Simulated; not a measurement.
# Sb2Br6, PBE: a self-consistent calculation at fixed positions

Program: an electronic-structure code (development build), plane waves with its own PAW datasets. The cell is a known structure type with other elements put in, then strained and with its atoms displaced. It was generated, and needn't be a real material.

## Input

Lengths are in Å, energies in eV and positions fractional. Keys for the starting density, mixing and convergence are left out.

```yaml
crystal:
  lattice:
    - [3.222002, 5.857546, -0.031643]
    - [-3.51996, 6.029572, -0.18632]
    - [0.243382, -4.079578, 6.440688]
  atoms:
    - { symbol: Sb, position: [0.129981, 0.225594, 0.551843] }
    - { symbol: Sb, position: [0.778034, 0.860348, 0.49043] }
    - { symbol: Br, position: [0.460261, 0.027605, 0.248297] }
    - { symbol: Br, position: [0.762873, 0.442674, 0.241378] }
    - { symbol: Br, position: [0.102384, 0.653043, 0.17203] }
    - { symbol: Br, position: [0.560659, 0.921468, 0.72958] }
    - { symbol: Br, position: [0.285966, 0.544905, 0.799055] }
    - { symbol: Br, position: [0.917396, 0.261384, 0.770977] }
kpoints:
  mp_grid: { grid: [3, 3, 3], shift: [0.5, 0.5, 0.5] }
magnetization:
  spin_polarized: false
scf:
  occupations: { method: fermi_dirac }
  lower_state_search: "off"
hamiltonian:
  pseudopotentials: { kind: paw }
  xc: pbe
basis:
  ecutwfc: 420
```

## Result

- Free energy: -29670.5820 eV per cell, -3708.8227 eV per atom (its zero depends on the PAW datasets)
- Energy extrapolated to zero smearing: -29670.5819 eV per cell
- Valence electrons: 72
- k-points at the start of the run: 14
- Spin: not polarised

Electrons near each atom are the smooth valence density's integral over a sphere (radii in Å: Sb 1.40, Br 1.40). The spheres may overlap, only waves up to 11 Å⁻¹ are summed, and the values aren't ionic charges.

| Atom | Electrons |
|---|---|
| Sb 1 | 12.98 |
| Sb 2 | 13.13 |
| Br 3 | 6.20 |
| Br 4 | 6.09 |
| Br 5 | 6.01 |
| Br 6 | 6.10 |
| Br 7 | 6.11 |
| Br 8 | 6.12 |

Long-wave Fourier components of the smooth valence density, as its integral over the cell times exp(-iG·r), in electrons:

| h k l | d, Å | Re | Im |
|---|---|---|---|
| 0 0 1 | 6.360 | -20.1 | 3.39 |
| 1 1 -1 | 5.724 | 13.2 | 1.76 |
| 0 1 0 | 5.618 | 5.94 | -2.21 |
| 1 0 0 | 5.524 | 8.71 | 3.25 |
| 0 1 -1 | 5.204 | -20.0 | 1.38 |
| 1 1 0 | 4.962 | -18.6 | -0.88 |
| 1 0 -1 | 4.871 | -11.6 | -7.76 |
| 1 1 -2 | 3.783 | -4.24 | -1.13 |
| 1 0 1 | 3.705 | -2.14 | -3.21 |
| 0 1 1 | 3.630 | -5.16 | 4.18 |
| 1 2 -1 | 3.487 | 9.78 | -3.47 |
| 1 -1 0 | 3.365 | 4.12 | 13.3 |
| 2 1 -1 | 3.340 | 10.1 | 8.48 |
| 0 1 -2 | 3.304 | 11.6 | 1.92 |

This state isn't known to be the ground state.
